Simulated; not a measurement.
# Ta4O10, r2SCAN: a self-consistent calculation at fixed positions

Program: an electronic-structure code (development build), plane waves with its own PAW datasets. The cell is strained, with displaced atoms. It was generated, and needn't be a real material.

## Input

Lengths are in Å, energies in eV and positions fractional. Keys for the starting density, mixing and convergence are left out.

```yaml
crystal:
  lattice:
    - [6.67214374, 2.50728878, -0.01448096]
    - [6.70496692, -2.59374947, -0.06217384]
    - [1.4571117, -0.06185041, -5.32663062]
  atoms:
    - { symbol: Ta, position: [0.3838604, 0.89198041, 0.74320855] }
    - { symbol: Ta, position: [0.10682335, 0.61625044, 0.75685847] }
    - { symbol: Ta, position: [0.61429557, 0.11331931, 0.26031806] }
    - { symbol: Ta, position: [0.88917102, 0.39027267, 0.23568485] }
    - { symbol: O, position: [0.105878, 0.89752862, 0.74660514] }
    - { symbol: O, position: [0.88720596, 0.1116682, 0.2509221] }
    - { symbol: O, position: [0.43221292, 0.34052308, 0.0184477] }
    - { symbol: O, position: [0.66401128, 0.56147482, 0.48649057] }
    - { symbol: O, position: [0.57374839, 0.64525112, 0.99094122] }
    - { symbol: O, position: [0.34516645, 0.43611406, 0.50638916] }
    - { symbol: O, position: [0.71535692, 0.87794234, 0.64523438] }
    - { symbol: O, position: [0.1379277, 0.26171817, 0.85780241] }
    - { symbol: O, position: [0.26831233, 0.13171899, 0.35745551] }
    - { symbol: O, position: [0.86738599, 0.72513587, 0.14639764] }
kpoints:
  mp_grid: { grid: [4, 4, 4], shift: [0.5, 0.5, 0.0] }
magnetization:
  spin_polarized: false
scf:
  occupations: { method: fermi_dirac }
  lower_state_search: "off"
hamiltonian:
  pseudopotentials: { kind: paw }
  xc: r2scan
basis:
  ecutwfc: 500
```

## Result

- Free energy: -45477.3848 eV per cell, -3248.3846 eV per atom (its zero depends on the PAW datasets)
- Energy extrapolated to zero smearing: -45477.3848 eV per cell
- Valence electrons: 112
- k-points at the start of the run: 32
- Spin: not polarised

Electrons near each atom are the smooth valence density's integral over a sphere (radii in Å: Ta 1.40, O 0.95). The spheres may overlap, only waves up to 11 Å⁻¹ are summed, and the values aren't ionic charges.

| Atom | Electrons |
|---|---|
| Ta 1 | 11.95 |
| Ta 2 | 11.74 |
| Ta 3 | 12.19 |
| Ta 4 | 12.05 |
| O 5 | 5.76 |
| O 6 | 5.79 |
| O 7 | 6.00 |
| O 8 | 5.92 |
| O 9 | 5.94 |
| O 10 | 5.89 |
| O 11 | 5.76 |
| O 12 | 5.75 |
| O 13 | 5.76 |
| O 14 | 5.73 |

Long-wave Fourier components of the smooth valence density, as its integral over the cell times exp(-iG·r), in electrons:

| h k l | d, Å | Re | Im |
|---|---|---|---|
| 1 1 0 | 6.441 | -10.4 | -0.49 |
| 0 0 1 | 5.317 | 0.03 | -0.63 |
| 1 1 1 | 4.781 | 0.24 | -0.68 |
| 0 1 0 | 4.754 | -1.20 | -0.85 |
| 1 0 0 | 4.730 | -1.36 | 0.46 |
| 0 1 1 | 3.770 | -27.9 | 1.21 |
| 1 0 1 | 3.686 | 27.4 | 0.33 |
| 1 1 -1 | 3.647 | -0.72 | -0.46 |
| 1 0 -1 | 3.400 | -20.6 | 0.07 |
| 0 1 -1 | 3.354 | 19.9 | -1.58 |
| 1 2 0 | 3.297 | 2.57 | 0.01 |
| 2 1 0 | 3.273 | 2.70 | -0.52 |
| 2 2 0 | 3.221 | -27.6 | 0.59 |
| 2 2 1 | 3.157 | 0.69 | -0.22 |

This state isn't known to be the ground state.
